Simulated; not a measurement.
# As2Br6, a composed functional: a self-consistent calculation at fixed positions

Program: an electronic-structure code (development build), plane waves with its own PAW datasets. The cell is a known structure type with other elements put in, at an estimated volume. It was generated, and needn't be a real material.

## Input

Lengths are in Å, energies in eV and positions fractional. Keys for the starting density, mixing and convergence are left out.

```yaml
crystal:
  lattice:
    - [3.790487, 6.565315, 0.0]
    - [-3.790487, 6.565315, 0.0]
    - [0.0, 0.0, 4.30229]
  atoms:
    - { symbol: As, position: [0.3333, 0.3334, 0.25] }
    - { symbol: As, position: [0.6666, 0.6667, 0.75] }
    - { symbol: Br, position: [0.3882, 0.9136, 0.25] }
    - { symbol: Br, position: [0.0864, 0.3018, 0.75] }
    - { symbol: Br, position: [0.6982, 0.3882, 0.25] }
    - { symbol: Br, position: [0.6118, 0.0864, 0.75] }
    - { symbol: Br, position: [0.9136, 0.6982, 0.25] }
    - { symbol: Br, position: [0.3018, 0.6118, 0.75] }
kpoints:
  mp_grid: { grid: [3, 3, 4], shift: [0.0, 0.0, 0.5] }
magnetization:
  spin_polarized: false
scf:
  occupations: { method: fermi_dirac }
  lower_state_search: "off"
hamiltonian:
  pseudopotentials: { kind: paw }
  xc: { exchange: rpw86, correlation: pbe }
basis:
  ecutwfc: 420
```

## Result

- Free energy: -26684.2759 eV per cell, -3335.5345 eV per atom (its zero depends on the PAW datasets)
- Energy extrapolated to zero smearing: -26684.2754 eV per cell
- Valence electrons: 72
- k-points at the start of the run: 10
- Spin: not polarised

Electrons near each atom are the smooth valence density's integral over a sphere (radii in Å: As 1.40, Br 1.40). The spheres may overlap, only waves up to 11 Å⁻¹ are summed, and the values aren't ionic charges.

| Atom | Electrons |
|---|---|
| As 1 | 13.35 |
| As 2 | 13.35 |
| Br 3 | 5.96 |
| Br 4 | 5.97 |
| Br 5 | 5.97 |
| Br 6 | 5.96 |
| Br 7 | 5.97 |
| Br 8 | 5.97 |

Long-wave Fourier components of the smooth valence density, as the integral over the cell of the density times exp(-iG·r), in electrons:

| h k l | d, Å | Re | Im |
|---|---|---|---|
| 0 1 0 | 6.565 | -15.9 | 0.00 |
| 1 0 0 | 6.565 | -15.9 | 0.00 |
| 1 1 0 | 6.565 | -15.9 | 0.00 |
| 1 -1 0 | 3.791 | 13.3 | 0.01 |
| 1 2 0 | 3.791 | 13.3 | -0.01 |
| 2 1 0 | 3.791 | 13.3 | 0.01 |
| 0 1 1 | 3.599 | -12.7 | 0.01 |
| 0 1 -1 | 3.599 | 12.7 | -0.01 |
| 1 0 1 | 3.599 | -12.7 | -0.01 |
| 1 0 -1 | 3.599 | 12.7 | 0.01 |
| 1 1 1 | 3.599 | 12.7 | 0.00 |
| 1 1 -1 | 3.599 | -12.7 | 0.00 |
| 0 2 0 | 3.283 | -11.3 | 0.01 |
| 2 0 0 | 3.283 | -11.3 | -0.01 |

This state isn't known to be the ground state.
